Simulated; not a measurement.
# Cd2Sn2Li4S8, r2SCAN: a self-consistent calculation at fixed positions

Program: an electronic-structure code (development build), plane waves with its own PAW datasets. The cell is a known structure type with other elements put in, then strained and with its atoms displaced. It was generated, and needn't be a real material.

## Input

Lengths are in Å, energies in eV and positions fractional. Keys for the starting density, mixing and convergence are left out.

```yaml
crystal:
  lattice:
    - [7.936464, -0.027523, -0.022768]
    - [-0.024365, 6.977254, -0.030755]
    - [-0.01874, -0.028595, 6.494912]
  atoms:
    - { symbol: Cd, position: [0.974643, 0.837989, 0.359088] }
    - { symbol: Cd, position: [0.483872, 0.135364, 0.900711] }
    - { symbol: Sn, position: [0.494922, 0.80112, 0.32177] }
    - { symbol: Sn, position: [0.997318, 0.169374, 0.878337] }
    - { symbol: Li, position: [0.734816, 0.684887, 0.884558] }
    - { symbol: Li, position: [0.750325, 0.290279, 0.405038] }
    - { symbol: Li, position: [0.225113, 0.657648, 0.841585] }
    - { symbol: Li, position: [0.269135, 0.324795, 0.386265] }
    - { symbol: S, position: [0.97794, 0.884662, 0.820012] }
    - { symbol: S, position: [0.486394, 0.116761, 0.22288] }
    - { symbol: S, position: [0.72056, 0.664771, 0.256376] }
    - { symbol: S, position: [0.775464, 0.305748, 0.764227] }
    - { symbol: S, position: [0.280454, 0.667769, 0.28862] }
    - { symbol: S, position: [0.186992, 0.346672, 0.738227] }
    - { symbol: S, position: [0.488509, 0.792936, 0.739985] }
    - { symbol: S, position: [0.02413, 0.168465, 0.178937] }
kpoints:
  mp_grid: { grid: [3, 3, 3], shift: [0.5, 0.0, 0.0] }
magnetization:
  spin_polarized: false
scf:
  occupations: { method: fermi_dirac }
  lower_state_search: "off"
hamiltonian:
  pseudopotentials: { kind: paw }
  xc: r2scan
basis:
  ecutwfc: 500
```

## Result

- Free energy: -36685.7669 eV per cell, -2292.8604 eV per atom (its zero depends on the PAW datasets)
- Energy extrapolated to zero smearing: -36685.7669 eV per cell
- Valence electrons: 128
- k-points at the start of the run: 14
- Spin: not polarised

Electrons near each atom are the smooth valence density's integral over a sphere (radii in Å: Cd 1.40, Sn 1.40, Li 1.40, S 1.32). The spheres may overlap, only waves up to 11 Å⁻¹ are summed, and the values aren't ionic charges.

| Atom | Electrons |
|---|---|
| Cd 1 | 18.58 |
| Cd 2 | 18.91 |
| Sn 3 | 13.15 |
| Sn 4 | 13.72 |
| Li 5 | 2.86 |
| Li 6 | 2.57 |
| Li 7 | 2.80 |
| Li 8 | 2.74 |
| S 9 | 5.73 |
| S 10 | 5.75 |
| S 11 | 5.69 |
| S 12 | 5.60 |
| S 13 | 5.86 |
| S 14 | 5.59 |
| S 15 | 5.34 |
| S 16 | 5.86 |

Long-wave Fourier components of the smooth valence density, as the integral over the cell of the density times exp(-iG·r), in electrons:

| h k l | d, Å | Re | Im |
|---|---|---|---|
| 1 0 0 | 7.936 | 0.55 | 0.32 |
| 0 1 0 | 6.977 | 29.0 | 2.71 |
| 0 0 1 | 6.495 | 9.60 | -4.66 |
| 1 -1 0 | 5.258 | 3.44 | 0.69 |
| 1 1 0 | 5.222 | -3.08 | 2.65 |
| 1 0 -1 | 5.040 | -9.01 | -0.09 |
| 1 0 1 | 5.012 | -6.36 | -1.77 |
| 0 1 -1 | 4.775 | -21.2 | -25.7 |
| 0 1 1 | 4.733 | 39.3 | -27.9 |
| 1 -1 1 | 4.092 | -8.98 | -9.81 |
| 1 1 -1 | 4.090 | -10.4 | -0.04 |
| 1 -1 -1 | 4.081 | -3.43 | 5.95 |
| 1 1 1 | 4.049 | -5.93 | -6.08 |
| 2 0 0 | 3.968 | 42.6 | 8.05 |

This state isn't known to be the ground state.
